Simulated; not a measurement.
# Cl8Nb2, a composed functional: a self-consistent calculation at fixed positions

Program: an electronic-structure code (development build), plane waves with its own PAW datasets. The cell is strained, with displaced atoms. It was generated, and needn't be a real material. It carries a charge of +2 e.

## Input

Lengths are in Å, energies in eV and positions fractional. Keys for the starting density, mixing and convergence are left out.

```yaml
crystal:
  lattice:
    - [0.092042, 6.842771, -0.218166]
    - [3.859168, -3.509924, 4.39006]
    - [4.355188, 3.619732, -4.486382]
  atoms:
    - { symbol: Cl, position: [0.682091, 0.208274, 0.845336] }
    - { symbol: Cl, position: [0.335635, 0.814845, 0.194334] }
    - { symbol: Cl, position: [0.217609, 0.715494, 0.708978] }
    - { symbol: Cl, position: [0.244176, 0.293189, 0.303593] }
    - { symbol: Cl, position: [0.72484, 0.235138, 0.298044] }
    - { symbol: Cl, position: [0.804776, 0.771002, 0.682355] }
    - { symbol: Cl, position: [0.217189, 0.294054, 0.846972] }
    - { symbol: Cl, position: [0.822055, 0.783772, 0.181938] }
    - { symbol: Nb, position: [0.25007, 0.987051, 0.979287] }
    - { symbol: Nb, position: [0.752589, 0.976469, 0.006136] }
kpoints:
  mp_grid: { grid: [4, 3, 3], shift: [0.0, 0.0, 0.5] }
magnetization:
  spin_polarized: false
scf:
  occupations: { method: fermi_dirac }
  lower_state_search: "off"
hamiltonian:
  pseudopotentials: { kind: paw }
  xc: { exchange: r2scan, correlation: pbe }
total_charge: 2
basis:
  ecutwfc: 500
```

## Result

- Free energy: -17816.9371 eV per cell, -1781.6937 eV per atom (its zero depends on the PAW datasets)
- Energy extrapolated to zero smearing: -17816.8986 eV per cell
- Valence electrons: 80
- k-points at the start of the run: 19
- Spin: not polarised

Electrons near each atom are the smooth valence density's integral over a sphere (radii in Å: Cl 1.28, Nb 1.40). The spheres may overlap, only waves up to 11 Å⁻¹ are summed, and the values aren't ionic charges.

| Atom | Electrons |
|---|---|
| Cl 1 | 6.26 |
| Cl 2 | 6.30 |
| Cl 3 | 6.18 |
| Cl 4 | 6.07 |
| Cl 5 | 6.20 |
| Cl 6 | 6.20 |
| Cl 7 | 6.11 |
| Cl 8 | 6.30 |
| Nb 9 | 11.12 |
| Nb 10 | 11.33 |

Long-wave Fourier components of the smooth valence density, as the integral over the cell of the density times exp(-iG·r), in electrons:

| h k l | d, Å | Re | Im |
|---|---|---|---|
| 0 0 1 | 6.125 | 24.3 | -0.42 |
| 0 1 0 | 5.785 | 22.4 | 1.91 |
| 1 -1 1 | 5.533 | 2.04 | 0.21 |
| 1 0 1 | 5.309 | 1.14 | 2.64 |
| 1 0 0 | 5.199 | 0.88 | -0.45 |
| 1 -1 0 | 5.189 | -0.09 | 1.28 |
| 0 1 -1 | 4.320 | 21.1 | 1.61 |
| 0 1 1 | 4.100 | 15.8 | -1.48 |
| 1 -1 2 | 3.503 | 2.31 | -2.15 |
| 2 -1 1 | 3.415 | -14.6 | -1.74 |
| 1 0 2 | 3.385 | 4.10 | -1.12 |
| 1 -2 1 | 3.341 | 0.72 | 0.67 |
| 1 0 -1 | 3.300 | -2.73 | -2.25 |
| 1 -1 -1 | 3.245 | -1.64 | 0.75 |

This state isn't known to be the ground state.
